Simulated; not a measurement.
# NS2Cl6Sb, B3LYP: a self-consistent calculation at fixed positions

Program: an electronic-structure code (development build), plane waves with its own PAW datasets. The cell is strained, with displaced atoms. It was generated, and needn't be a real material.

## Input

Lengths are in Å, energies in eV and positions fractional. Keys for the starting density, mixing and convergence are left out.

```yaml
crystal:
  lattice:
    - [-0.013075, 0.025846, 7.280207]
    - [4.763377, -4.024988, 3.616926]
    - [4.818625, 4.074156, -3.634123]
  atoms:
    - { symbol: "N", position: [0.99576, 0.503357, 0.50515] }
    - { symbol: S, position: [0.178619, 0.316542, 0.683351] }
    - { symbol: S, position: [0.828085, 0.685974, 0.327473] }
    - { symbol: Cl, position: [0.297095, 0.70183, 0.294303] }
    - { symbol: Cl, position: [0.706207, 0.296394, 0.70626] }
    - { symbol: Sb, position: [0.008739, 0.995271, 0.002098] }
    - { symbol: Cl, position: [0.24157, 0.180441, 0.188341] }
    - { symbol: Cl, position: [0.241302, 0.817959, 0.821395] }
    - { symbol: Cl, position: [0.765387, 0.173209, 0.176835] }
    - { symbol: Cl, position: [0.765553, 0.819734, 0.824531] }
kpoints:
  mp_grid: { grid: [2, 2, 2], shift: [0, 0, 0] }
magnetization:
  spin_polarized: false
scf:
  occupations: { method: fermi_dirac, width: 0.0426 }
hamiltonian:
  pseudopotentials: { kind: paw }
  xc: b3lyp
basis:
  ecutwfc: 420
```

## Result

The hybrid ran on the mesh above. Its free energy and density were then corrected to a 4×3×3 mesh, by adding the change that a BLYP run showed between the two meshes.

- Free energy: -15210.7764 eV per cell, -1521.0776 eV per atom (its zero depends on the PAW datasets)
- Valence electrons: 74
- k-points at the start of the run: 8
- Spin: not polarised

Electrons near each atom are the smooth valence density's integral over a sphere (radii in Å: N 1.02, S 1.32, Cl 1.28, Sb 1.40). The spheres may overlap, only waves up to 11 Å⁻¹ are summed, and the values aren't ionic charges.

| Atom | Electrons |
|---|---|
| N 1 | 5.48 |
| S 2 | 5.86 |
| S 3 | 5.92 |
| Cl 4 | 6.21 |
| Cl 5 | 6.19 |
| Sb 6 | 13.06 |
| Cl 7 | 6.18 |
| Cl 8 | 6.19 |
| Cl 9 | 6.19 |
| Cl 10 | 6.20 |

Long-wave Fourier components of the smooth valence density, as its integral over the cell times exp(-iG·r), in electrons:

| h k l | d, Å | Re | Im |
|---|---|---|---|
| 0 0 1 | 6.229 | 11.0 | -0.04 |
| 0 1 0 | 6.165 | 11.2 | 0.59 |
| 1 0 -1 | 5.807 | 11.4 | -0.52 |
| 1 1 0 | 5.787 | 11.2 | 0.18 |
| 1 0 0 | 5.441 | 19.0 | -0.61 |
| 1 1 -1 | 5.403 | 18.4 | 0.09 |
| 0 1 1 | 4.791 | 20.8 | -0.28 |
| 0 1 -1 | 4.062 | 20.7 | 0.93 |
| 2 1 -1 | 3.640 | 11.2 | -0.42 |
| 1 1 1 | 3.603 | 13.7 | -0.13 |
| 1 0 -2 | 3.602 | 12.8 | 0.78 |
| 1 -1 -1 | 3.588 | 12.4 | 0.18 |
| 1 2 0 | 3.567 | 12.4 | 0.28 |
| 1 0 1 | 3.344 | 2.74 | -0.39 |

This state isn't known to be the ground state.
